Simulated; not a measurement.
# Ag2ErIn, r2SCAN: a self-consistent calculation at fixed positions

Program: an electronic-structure code (development build), plane waves with its own PAW datasets. The cell is disordered. It was generated, and needn't be a real material.

## Input

Lengths are in Å, energies in eV and positions fractional. Keys for the starting density, mixing and convergence are left out.

```yaml
crystal:
  lattice:
    - [4.760197, 0.292154, -0.066634]
    - [0.156916, 3.813453, 0.826838]
    - [0.46264, -0.091649, 4.966006]
  atoms:
    - { symbol: Ag, position: [0.669221, 0.19166, 0.667682] }
    - { symbol: Ag, position: [0.171861, 0.950857, 0.870306] }
    - { symbol: Er, position: [0.152509, 0.56097, 0.422515] }
    - { symbol: In, position: [0.571635, 0.054981, 0.19502] }
kpoints:
  mp_grid: { grid: [4, 5, 4], shift: [0.0, 0.0, 0.0] }
magnetization:
  spin_polarized: false
scf:
  occupations: { method: fermi_dirac }
  lower_state_search: standard
hamiltonian:
  pseudopotentials: { kind: paw }
  xc: r2scan
basis:
  ecutwfc: 500
```

## Result

- Free energy: -32915.9917 eV per cell, -8228.9979 eV per atom (its zero depends on the PAW datasets)
- Energy extrapolated to zero smearing: -32915.7841 eV per cell
- Valence electrons: 73
- k-points at the start of the run: 42
- Spin: not polarised

Electrons near each atom are the smooth valence density's integral over a sphere (radii in Å: Ag 1.40, Er 1.40, In 1.40). The spheres may overlap, only waves up to 11 Å⁻¹ are summed, and the values aren't ionic charges.

| Atom | Electrons |
|---|---|
| Ag 1 | 18.28 |
| Ag 2 | 18.22 |
| Er 3 | 20.06 |
| In 4 | 11.66 |

Long-wave Fourier components of the smooth valence density, as its integral over the cell times exp(-iG·r), in electrons:

| h k l | d, Å | Re | Im |
|---|---|---|---|
| 0 0 1 | 4.882 | -9.60 | 7.46 |
| 1 0 0 | 4.739 | 0.98 | -10.5 |
| 0 1 0 | 3.816 | 12.4 | -6.08 |
| 1 0 1 | 3.507 | -7.05 | 0.20 |
| 0 1 1 | 3.330 | 29.8 | 16.1 |
| 1 0 -1 | 3.303 | 1.48 | -3.38 |
| 1 1 0 | 3.101 | 8.77 | 20.8 |
| 1 1 1 | 2.883 | 12.6 | -1.43 |
| 1 -1 0 | 2.857 | -28.8 | -5.30 |
| 0 1 -1 | 2.762 | 12.0 | -9.03 |
| 1 -1 -1 | 2.589 | 1.14 | -16.0 |
| 0 0 2 | 2.441 | -3.60 | 8.03 |
| 1 1 -1 | 2.414 | -5.19 | -34.8 |
| 2 0 0 | 2.369 | -11.6 | -33.2 |

This state isn't known to be the ground state.
